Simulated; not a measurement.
# O3Cl2Cd2Bi2, a composed functional: a self-consistent calculation at fixed positions

Program: an electronic-structure code (development build), plane waves with its own PAW datasets. The cell is a crystal's, with a point defect. It was generated, and needn't be a real material.

## Input

Lengths are in Å, energies in eV and positions fractional. Keys for the starting density, mixing and convergence are left out.

```yaml
crystal:
  lattice:
    - [7.517624, -0.14027, 0.187996]
    - [-0.076528, 4.168536, 0.03264]
    - [-1.05276, 0.0692, 6.136361]
  atoms:
    - { symbol: O, position: [0.145915, 0.738616, 0.507279] }
    - { symbol: O, position: [0.366328, 0.230153, 0.529728] }
    - { symbol: O, position: [0.584695, 0.714566, 0.453281] }
    - { symbol: Cl, position: [0.8362, 0.776601, 0.044925] }
    - { symbol: Cl, position: [0.155702, 0.204896, 0.961648] }
    - { symbol: Cd, position: [0.896337, 0.818089, 0.63749] }
    - { symbol: Cd, position: [0.10271, 0.278319, 0.359071] }
    - { symbol: Bi, position: [0.606364, 0.249371, 0.328165] }
    - { symbol: Bi, position: [0.383283, 0.752037, 0.677916] }
kpoints:
  mp_grid: { grid: [3, 4, 3], shift: [0.5, 0.0, 0.5] }
magnetization:
  spin_polarized: false
scf:
  occupations: { method: fermi_dirac }
  lower_state_search: "off"
hamiltonian:
  pseudopotentials: { kind: paw }
  xc: { exchange: rpw86, correlation: lda }
basis:
  ecutwfc: 420
```

## Result

- Free energy: -45843.0076 eV per cell, -5093.6675 eV per atom (its zero depends on the PAW datasets)
- Energy extrapolated to zero smearing: -45843.0061 eV per cell
- Valence electrons: 102
- k-points at the start of the run: 19
- Spin: not polarised

Electrons near each atom are the smooth valence density's integral over a sphere (radii in Å: O 0.95, Cl 1.28, Cd 1.40, Bi 1.40). The spheres may overlap, only waves up to 11 Å⁻¹ are summed, and the values aren't ionic charges.

| Atom | Electrons |
|---|---|
| O 1 | 5.81 |
| O 2 | 5.75 |
| O 3 | 5.74 |
| Cl 4 | 6.22 |
| Cl 5 | 6.25 |
| Cd 6 | 18.62 |
| Cd 7 | 18.75 |
| Bi 8 | 12.73 |
| Bi 9 | 12.97 |

Long-wave Fourier components of the smooth valence density, as its integral over the cell times exp(-iG·r), in electrons:

| h k l | d, Å | Re | Im |
|---|---|---|---|
| 1 0 0 | 7.438 | 10.9 | -6.30 |
| 0 0 1 | 6.160 | -39.1 | -0.65 |
| 1 0 -1 | 5.120 | -0.50 | 4.70 |
| 1 0 1 | 4.441 | 1.90 | 6.11 |
| 0 1 0 | 4.166 | 5.36 | 3.98 |
| 2 0 0 | 3.719 | 8.11 | -4.19 |
| 1 -1 0 | 3.688 | 18.9 | 2.83 |
| 1 1 0 | 3.583 | -10.4 | 5.60 |
| 0 1 1 | 3.478 | -33.0 | 3.40 |
| 0 1 -1 | 3.424 | 33.0 | -10.8 |
| 2 0 -1 | 3.408 | 26.7 | 5.55 |
| 1 -1 -1 | 3.292 | -6.41 | -4.18 |
| 1 1 -1 | 3.174 | 6.79 | -11.2 |
| 0 0 2 | 3.080 | 4.96 | 0.49 |

This state isn't known to be the ground state.
